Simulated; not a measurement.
# H2BaGa2, Hartree-Fock: a self-consistent calculation at fixed positions

Program: an electronic-structure code (development build), plane waves with its own PAW datasets. The cell is strained, with displaced atoms. It was generated, and needn't be a real material.

## Input

Lengths are in Å, energies in eV and positions fractional. Keys for the starting density, mixing and convergence are left out.

```yaml
crystal:
  lattice:
    - [2.340624, 3.88671, 0.055551]
    - [-2.154878, 3.779469, 0.110876]
    - [-0.059851, 0.103948, 4.661758]
  atoms:
    - { symbol: H, position: [0.286621, 0.379524, 0.114651] }
    - { symbol: H, position: [0.676632, 0.644339, 0.88944] }
    - { symbol: Ba, position: [0.014537, 0.990216, 0.977592] }
    - { symbol: Ga, position: [0.301473, 0.332947, 0.495312] }
    - { symbol: Ga, position: [0.667036, 0.651956, 0.54333] }
kpoints:
  mp_grid: { grid: [3, 3, 3], shift: [0, 0, 0] }
magnetization:
  spin_polarized: false
scf:
  occupations: { method: fermi_dirac }
hamiltonian:
  pseudopotentials: { kind: paw }
  xc: hf
basis:
  ecutwfc: 420
```

## Result

The hybrid ran on the mesh above. Its free energy and density were then corrected to a 5×5×4 mesh, by adding the change that a PBE run showed between the two meshes.

- Free energy: -13403.5837 eV per cell, -2680.7167 eV per atom (its zero depends on the PAW datasets)
- Valence electrons: 38
- k-points at the start of the run: 14
- Spin: not polarised

Electrons near each atom are the smooth valence density's integral over a sphere (radii in Å: H 0.66, Ba 1.40, Ga 1.40). The spheres may overlap, only waves up to 11 Å⁻¹ are summed, and the values aren't ionic charges.

| Atom | Electrons |
|---|---|
| H 1 | 0.72 |
| H 2 | 0.75 |
| Ba 3 | 7.38 |
| Ga 4 | 12.20 |
| Ga 5 | 12.31 |

Long-wave Fourier components of the smooth valence density, as its integral over the cell times exp(-iG·r), in electrons:

| h k l | d, Å | Re | Im |
|---|---|---|---|
| 0 0 1 | 4.657 | -14.3 | 3.48 |
| 1 0 0 | 3.958 | -4.04 | -1.40 |
| 1 1 0 | 3.827 | -7.01 | -1.82 |
| 0 1 0 | 3.793 | -7.32 | -0.14 |
| 1 1 1 | 3.024 | 16.0 | 0.73 |
| 1 0 -1 | 3.017 | 13.7 | 1.48 |
| 1 0 1 | 3.016 | 6.98 | -0.08 |
| 0 1 1 | 3.008 | 9.16 | 0.25 |
| 1 1 -1 | 2.894 | 8.86 | 1.36 |
| 0 1 -1 | 2.878 | 14.7 | 1.73 |
| 0 0 2 | 2.329 | 16.7 | -3.17 |
| 2 1 0 | 2.266 | 17.3 | 3.63 |
| 1 -1 0 | 2.245 | 17.5 | 0.73 |
| 1 2 0 | 2.173 | 16.9 | 2.84 |

This state isn't known to be the ground state.
